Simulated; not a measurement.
# CoO3Sr, PBE: a self-consistent calculation at fixed positions

Program: an electronic-structure code (development build), plane waves with its own PAW datasets. The cell is a known structure type with other elements put in, at an estimated volume. It was generated, and needn't be a real material.

## Input

Lengths are in Å, energies in eV and positions fractional. Keys for the starting density, mixing and convergence are left out.

```yaml
crystal:
  lattice:
    - [3.75411789, 0.0, 0.0]
    - [0.0, 3.75411789, 0.0]
    - [0.0, 0.0, 3.75411789]
  atoms:
    - { symbol: Co, position: [0.0, 0.0, 0.0], spin: 5.0 }
    - { symbol: O, position: [0.5, 0.0, 0.0] }
    - { symbol: O, position: [0.0, 0.5, 0.0] }
    - { symbol: O, position: [0.0, 0.0, 0.5] }
    - { symbol: Sr, position: [0.5, 0.5, 0.5] }
kpoints:
  mp_grid: { grid: [5, 5, 5], shift: [0.5, 0.5, 0.5] }
magnetization:
  spin_polarized: true
scf:
  occupations: { method: fermi_dirac }
hamiltonian:
  pseudopotentials: { kind: paw }
  xc: pbe
basis:
  ecutwfc: 420
```

## Result

- Free energy: -10373.6926 eV per cell, -2074.7385 eV per atom (its zero depends on the PAW datasets)
- Energy extrapolated to zero smearing: -10373.6372 eV per cell
- Valence electrons: 45
- k-points at the start of the run: 10
- Spin: collinear
- Total spin moment of the cell: about 2.7 μB

Electrons near each atom are the smooth valence density's integral over a sphere (radii in Å: Co 1.39, O 0.95, Sr 1.40). The spheres may overlap, only waves up to 11 Å⁻¹ are summed, and the values aren't ionic charges. The spin moments are the program's own, from other spheres that don't overlap.

| Atom | Electrons | Spin moment, μB |
|---|---|---|
| Co 1 | 18.09 | 1.87 |
| O 2 | 5.69 | 0.20 |
| O 3 | 5.69 | 0.20 |
| O 4 | 5.69 | 0.20 |
| Sr 5 | 8.14 | 0.01 |

Long-wave Fourier components of the smooth valence density, as its integral over the cell times exp(-iG·r), in electrons:

| h k l | d, Å | Re | Im |
|---|---|---|---|
| 0 0 1 | 3.754 | 12.7 | 0.00 |
| 0 1 0 | 3.754 | 12.7 | 0.00 |
| 1 0 0 | 3.754 | 12.7 | 0.00 |
| 0 1 1 | 2.655 | 11.4 | 0.00 |
| 0 1 -1 | 2.655 | 11.4 | 0.00 |
| 1 0 1 | 2.655 | 11.4 | 0.00 |
| 1 0 -1 | 2.655 | 11.4 | 0.00 |
| 1 1 0 | 2.655 | 11.4 | 0.00 |
| 1 -1 0 | 2.655 | 11.4 | 0.00 |
| 1 1 1 | 2.167 | -2.71 | 0.00 |
| 1 1 -1 | 2.167 | -2.71 | 0.00 |
| 1 -1 1 | 2.167 | -2.71 | 0.00 |
| 1 -1 -1 | 2.167 | -2.71 | 0.00 |
| 0 0 2 | 1.877 | 19.1 | 0.00 |

This state isn't known to be the ground state.
